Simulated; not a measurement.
# DyTlO3CrLu, PBE: a self-consistent calculation at fixed positions

Program: an electronic-structure code (development build), plane waves with its own PAW datasets. The cell is a stack of two films. It was generated, and needn't be a real material.

## Input

Lengths are in Å, energies in eV and positions fractional. Keys for the starting density, mixing and convergence are left out.

```yaml
crystal:
  lattice:
    - [3.799168, -0.009531, 0.006535]
    - [-0.009531, 3.810398, 0.000173]
    - [0.014465, 0.000384, 8.408245]
  atoms:
    - { symbol: Dy, position: [0.134686, 0.402997, 0.347227] }
    - { symbol: Tl, position: [0.64315, 0.915063, 0.106067] }
    - { symbol: O, position: [0.688521, 0.496329, 0.842148] }
    - { symbol: O, position: [0.187825, 0.497624, 0.617216] }
    - { symbol: O, position: [0.701071, 0.006973, 0.622849] }
    - { symbol: Cr, position: [0.701428, 0.502009, 0.624143] }
    - { symbol: Lu, position: [0.17546, 0.985892, 0.834291] }
kpoints:
  mp_grid: { grid: [5, 5, 2], shift: [0.5, 0.5, 0.0] }
magnetization:
  spin_polarized: false
scf:
  occupations: { method: fermi_dirac }
  lower_state_search: "off"
hamiltonian:
  pseudopotentials: { kind: paw }
  xc: pbe
basis:
  ecutwfc: 420
```

## Result

- Free energy: -41861.1903 eV per cell, -5980.1700 eV per atom (its zero depends on the PAW datasets)
- Energy extrapolated to zero smearing: -41860.7377 eV per cell
- Valence electrons: 90
- k-points at the start of the run: 26
- Spin: not polarised

Electrons near each atom are the smooth valence density's integral over a sphere (radii in Å: Dy 1.40, Tl 1.40, O 0.95, Cr 1.40, Lu 1.40). The spheres may overlap, only waves up to 11 Å⁻¹ are summed, and the values aren't ionic charges.

| Atom | Electrons |
|---|---|
| Dy 1 | 17.91 |
| Tl 2 | 11.38 |
| O 3 | 5.62 |
| O 4 | 5.75 |
| O 5 | 5.68 |
| Cr 6 | 14.79 |
| Lu 7 | 22.68 |

Long-wave Fourier components of the smooth valence density, as its integral over the cell times exp(-iG·r), in electrons:

| h k l | d, Å | Re | Im |
|---|---|---|---|
| 0 0 1 | 8.408 | -4.06 | 19.7 |
| 0 0 2 | 4.204 | -14.1 | 6.16 |
| 0 1 0 | 3.810 | -1.08 | -2.55 |
| 1 0 0 | 3.799 | 8.30 | -6.35 |
| 0 1 1 | 3.471 | 20.8 | 18.6 |
| 0 1 -1 | 3.470 | 31.2 | -1.33 |
| 1 0 1 | 3.467 | -5.31 | -2.66 |
| 1 0 -1 | 3.458 | -2.85 | -1.21 |
| 1 0 2 | 2.824 | 24.5 | 28.4 |
| 0 1 2 | 2.823 | 6.34 | 6.93 |
| 0 1 -2 | 2.823 | -10.4 | -2.09 |
| 1 0 -2 | 2.814 | -37.7 | -8.99 |
| 0 0 3 | 2.803 | 0.05 | 5.02 |
| 1 -1 0 | 2.697 | 4.96 | -1.60 |

This state isn't known to be the ground state.
